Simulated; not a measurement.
# I4Tl2Ag2, a composed functional: a self-consistent calculation at fixed positions

Program: an electronic-structure code (development build), plane waves with its own PAW datasets. The cell is strained, with displaced atoms. It was generated, and needn't be a real material.

## Input

Lengths are in Å, energies in eV and positions fractional. Keys for the starting density, mixing and convergence are left out.

```yaml
crystal:
  lattice:
    - [-4.237623, 4.234019, 3.890727]
    - [4.232173, -4.233817, 3.884572]
    - [4.237497, 4.233691, -3.890507]
  atoms:
    - { symbol: I, position: [0.630831, 0.173155, 0.866392] }
    - { symbol: I, position: [0.178396, 0.312401, 0.494625] }
    - { symbol: I, position: [0.362006, 0.864151, 0.160483] }
    - { symbol: I, position: [0.803233, 0.688833, 0.511149] }
    - { symbol: Tl, position: [0.233273, 0.209769, 0.977531] }
    - { symbol: Tl, position: [0.741527, 0.755937, 0.99281] }
    - { symbol: Ag, position: [0.312947, 0.756365, 0.505246] }
    - { symbol: Ag, position: [0.723473, 0.252191, 0.494149] }
kpoints:
  mp_grid: { grid: [3, 3, 3], shift: [0.0, 0.0, 0.0] }
magnetization:
  spin_polarized: false
scf:
  occupations: { method: tetrahedron }
  lower_state_search: "off"
hamiltonian:
  pseudopotentials: { kind: paw }
  xc: { exchange: r2scan, correlation: pbesol }
basis:
  ecutwfc: 500
```

## Result

- Free energy: -68325.9640 eV per cell, -8540.7455 eV per atom (its zero depends on the PAW datasets)
- Valence electrons: 132
- k-points at the start of the run: 14
- Spin: not polarised

Electrons near each atom are the smooth valence density's integral over a sphere (radii in Å: I 1.40, Tl 1.40, Ag 1.40). The spheres may overlap, only waves up to 11 Å⁻¹ are summed, and the values aren't ionic charges.

| Atom | Electrons |
|---|---|
| I 1 | 15.14 |
| I 2 | 15.10 |
| I 3 | 15.17 |
| I 4 | 15.10 |
| Tl 5 | 11.14 |
| Tl 6 | 11.11 |
| Ag 7 | 17.95 |
| Ag 8 | 17.98 |

Long-wave Fourier components of the smooth valence density, as its integral over the cell times exp(-iG·r), in electrons:

| h k l | d, Å | Re | Im |
|---|---|---|---|
| 1 -1 0 | 5.988 | -19.2 | -0.52 |
| 0 0 1 | 5.988 | -24.3 | 0.96 |
| 1 0 -1 | 5.732 | 3.65 | -1.08 |
| 1 0 0 | 5.727 | -16.9 | 1.30 |
| 0 1 -1 | 5.727 | 5.94 | 0.47 |
| 0 1 0 | 5.724 | 8.74 | -1.58 |
| 1 -1 -1 | 4.235 | 10.8 | -10.3 |
| 1 -1 1 | 4.234 | 17.2 | -2.74 |
| 1 1 -1 | 3.888 | 1.76 | 3.98 |
| 2 -1 -1 | 3.407 | -36.9 | -0.36 |
| 1 0 -2 | 3.407 | 19.4 | 5.24 |
| 2 -1 0 | 3.406 | 49.8 | 2.23 |
| 0 1 -2 | 3.405 | -32.6 | -1.46 |
| 1 0 1 | 3.404 | -22.2 | 0.21 |

This state isn't known to be the ground state.
